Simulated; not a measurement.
# Si4Ce2, PBE: a self-consistent calculation at fixed positions

Program: an electronic-structure code (development build), plane waves with its own PAW datasets. The cell is a known structure type with other elements put in, then strained and with its atoms displaced. It was generated, and needn't be a real material.

## Input

Lengths are in Å, energies in eV and positions fractional. Keys for the starting density, mixing and convergence are left out.

```yaml
crystal:
  lattice:
    - [-0.024056, 4.13106, 0.003155]
    - [4.160556, -0.024056, 0.012395]
    - [2.047826, 2.048303, -6.835451]
  atoms:
    - { symbol: Si, position: [0.445686, 0.421463, 0.164898] }
    - { symbol: Si, position: [0.299331, 0.673617, 0.627247] }
    - { symbol: Si, position: [0.317487, 0.911079, 0.288543] }
    - { symbol: Si, position: [0.619205, 0.565159, 0.854466] }
    - { symbol: Ce, position: [0.973994, 0.968772, 0.001964] }
    - { symbol: Ce, position: [0.774491, 0.296701, 0.474134] }
kpoints:
  mp_grid: { grid: [5, 5, 3], shift: [0.5, 0.0, 0.0] }
magnetization:
  spin_polarized: false
scf:
  occupations: { method: fermi_dirac }
  lower_state_search: "off"
hamiltonian:
  pseudopotentials: { kind: paw }
  xc: pbe
basis:
  ecutwfc: 420
```

## Result

- Free energy: -15696.5792 eV per cell, -2616.0965 eV per atom (its zero depends on the PAW datasets)
- Energy extrapolated to zero smearing: -15696.4302 eV per cell
- Valence electrons: 40
- k-points at the start of the run: 38
- Spin: not polarised

Electrons near each atom are the smooth valence density's integral over a sphere (radii in Å: Si 1.40, Ce 1.40). The spheres may overlap, only waves up to 11 Å⁻¹ are summed, and the values aren't ionic charges.

| Atom | Electrons |
|---|---|
| Si 1 | 4.05 |
| Si 2 | 3.47 |
| Si 3 | 3.85 |
| Si 4 | 3.65 |
| Ce 5 | 9.47 |
| Ce 6 | 9.44 |

Long-wave Fourier components of the smooth valence density, as its integral over the cell times exp(-iG·r), in electrons:

| h k l | d, Å | Re | Im |
|---|---|---|---|
| 0 0 1 | 6.843 | 0.72 | -2.75 |
| 0 1 0 | 3.987 | 1.90 | -2.52 |
| 0 1 1 | 3.974 | 4.09 | 4.25 |
| 1 0 0 | 3.956 | 2.88 | 4.77 |
| 1 0 1 | 3.953 | 3.47 | -2.65 |
| 0 0 2 | 3.422 | 8.41 | 0.94 |
| 0 1 -1 | 3.083 | 6.72 | 5.76 |
| 0 1 2 | 3.065 | 4.41 | -3.40 |
| 1 0 -1 | 3.064 | 3.64 | -2.71 |
| 1 0 2 | 3.060 | 3.20 | 6.58 |
| 1 -1 0 | 2.949 | 0.56 | -1.16 |
| 1 1 1 | 2.914 | 0.08 | 2.98 |
| 1 -1 1 | 2.711 | 7.85 | 0.58 |
| 1 -1 -1 | 2.705 | 9.50 | -0.82 |

This state isn't known to be the ground state.
